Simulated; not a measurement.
# Co2Tb4, PBE: a self-consistent calculation at fixed positions

Program: an electronic-structure code (development build), plane waves with its own PAW datasets. The cell is a known structure type with other elements put in, then strained and with its atoms displaced. It was generated, and needn't be a real material.

## Input

Lengths are in Å, energies in eV and positions fractional. Keys for the starting density, mixing and convergence are left out.

```yaml
crystal:
  lattice:
    - [0.100639, -0.03208, 5.812584]
    - [3.627722, -3.667943, 2.987969]
    - [3.382632, 3.523492, -2.8641]
  atoms:
    - { symbol: Co, position: [0.273629, 0.985813, 0.004796] }
    - { symbol: Co, position: [0.74511, 0.021315, 0.014918] }
    - { symbol: Tb, position: [0.659452, 0.519182, 0.838254] }
    - { symbol: Tb, position: [0.162831, 0.175393, 0.504594] }
    - { symbol: Tb, position: [0.359983, 0.487688, 0.192898] }
    - { symbol: Tb, position: [0.852603, 0.810684, 0.502103] }
kpoints:
  mp_grid: { grid: [4, 4, 4], shift: [0.0, 0.0, 0.5] }
magnetization:
  spin_polarized: false
scf:
  occupations: { method: fermi_dirac }
  lower_state_search: "off"
hamiltonian:
  pseudopotentials: { kind: paw }
  xc: pbe
basis:
  ecutwfc: 420
```

## Result

- Free energy: -50007.1862 eV per cell, -8334.5310 eV per atom (its zero depends on the PAW datasets)
- Energy extrapolated to zero smearing: -50005.5822 eV per cell
- Valence electrons: 110
- k-points at the start of the run: 32
- Spin: not polarised

Electrons near each atom are the smooth valence density's integral over a sphere (radii in Å: Co 1.39, Tb 1.40). The spheres may overlap, only waves up to 11 Å⁻¹ are summed, and the values aren't ionic charges.

| Atom | Electrons |
|---|---|
| Co 1 | 16.40 |
| Co 2 | 16.40 |
| Tb 3 | 16.94 |
| Tb 4 | 16.90 |
| Tb 5 | 16.94 |
| Tb 6 | 16.91 |

Long-wave Fourier components of the smooth valence density, as its integral over the cell times exp(-iG·r), in electrons:

| h k l | d, Å | Re | Im |
|---|---|---|---|
| 0 1 0 | 5.109 | 12.2 | 0.55 |
| 0 0 1 | 4.906 | 13.0 | -2.56 |
| 1 1 0 | 4.549 | 0.14 | -1.23 |
| 1 1 -1 | 4.532 | -1.32 | 0.01 |
| 1 0 0 | 4.488 | -3.47 | 0.42 |
| 1 0 -1 | 4.397 | -6.61 | 0.95 |
| 0 1 -1 | 3.577 | 7.15 | -0.33 |
| 0 1 1 | 3.501 | 2.75 | -0.88 |
| 2 1 -1 | 2.905 | 20.7 | 0.16 |
| 1 2 -1 | 2.860 | 38.9 | 1.14 |
| 1 2 0 | 2.844 | -28.2 | -0.22 |
| 1 -1 0 | 2.800 | 31.5 | -2.40 |
| 1 0 1 | 2.767 | -34.7 | 4.41 |
| 1 1 1 | 2.763 | 34.2 | -4.38 |

This state isn't known to be the ground state.
